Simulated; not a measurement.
# Mn2O4, PBEsol +U: a self-consistent calculation at fixed positions

Program: an electronic-structure code (development build), plane waves with its own PAW datasets. The cell is a known structure type with other elements put in, at an estimated volume. It was generated, and needn't be a real material.

## Input

Lengths are in Å, energies in eV and positions fractional. Keys for the starting density, mixing and convergence are left out.

```yaml
crystal:
  lattice:
    - [4.42606324, 0.0, 0.0]
    - [0.0, 4.42606324, 0.0]
    - [0.0, 0.0, 2.90948009]
  atoms:
    - { symbol: Mn, position: [0.0, 0.0, 0.0], spin: -0.52 }
    - { symbol: Mn, position: [0.5, 0.5, 0.5], spin: 0.52 }
    - { symbol: O, position: [0.304, 0.304, 0.0] }
    - { symbol: O, position: [0.696, 0.696, 0.0] }
    - { symbol: O, position: [0.804, 0.196, 0.5] }
    - { symbol: O, position: [0.196, 0.804, 0.5] }
kpoints:
  mp_grid: { grid: [4, 4, 6], shift: [0.5, 0.5, 0.0] }
magnetization:
  spin_polarized: true
scf:
  occupations: { method: fermi_dirac }
hamiltonian:
  pseudopotentials: { kind: paw }
  xc: pbesol
  hubbard:
    projectors: all-electron-ortho-atomic
    sites: [{ species: Mn, l: d, u_eff: 3.6 }]
basis:
  ecutwfc: 420
```

## Result

- Free energy: -9976.0366 eV per cell, -1662.6728 eV per atom (its zero depends on the PAW datasets)
- Valence electrons: 54
- Spin: collinear
- Total spin moment of the cell: about 0.0 μB

Electrons near each atom are the smooth valence density's integral over a sphere (radii in Å: Mn 1.40, O 0.95). The spheres may overlap, only waves up to 11 Å⁻¹ are summed, and the values aren't ionic charges. The spin moments are the program's own, from other spheres that don't overlap.

| Atom | Electrons | Spin moment, μB |
|---|---|---|
| Mn 1 | 15.72 | -2.58 |
| Mn 2 | 15.72 | 2.58 |
| O 3 | 5.71 | 0.00 |
| O 4 | 5.71 | 0.00 |
| O 5 | 5.71 | 0.00 |
| O 6 | 5.71 | 0.00 |

Long-wave Fourier components of the smooth valence density, as its integral over the cell times exp(-iG·r), in electrons:

| h k l | d, Å | Re | Im |
|---|---|---|---|
| 1 1 0 | 3.130 | 22.7 | 0.00 |
| 1 -1 0 | 3.130 | 22.7 | 0.00 |
| 0 1 1 | 2.431 | 12.6 | 0.00 |
| 0 1 -1 | 2.431 | 12.6 | 0.00 |
| 1 0 1 | 2.431 | 12.6 | 0.00 |
| 1 0 -1 | 2.431 | 12.6 | 0.00 |
| 0 2 0 | 2.213 | 5.81 | 0.00 |
| 2 0 0 | 2.213 | 5.81 | 0.00 |
| 1 1 1 | 2.131 | -11.6 | 0.00 |
| 1 1 -1 | 2.131 | -11.6 | 0.00 |
| 1 -1 1 | 2.131 | 11.6 | 0.00 |
| 1 -1 -1 | 2.131 | 11.6 | 0.00 |
| 1 2 0 | 1.979 | 7.03 | 0.00 |
| 1 -2 0 | 1.979 | -7.03 | 0.00 |

This state isn't known to be the ground state.
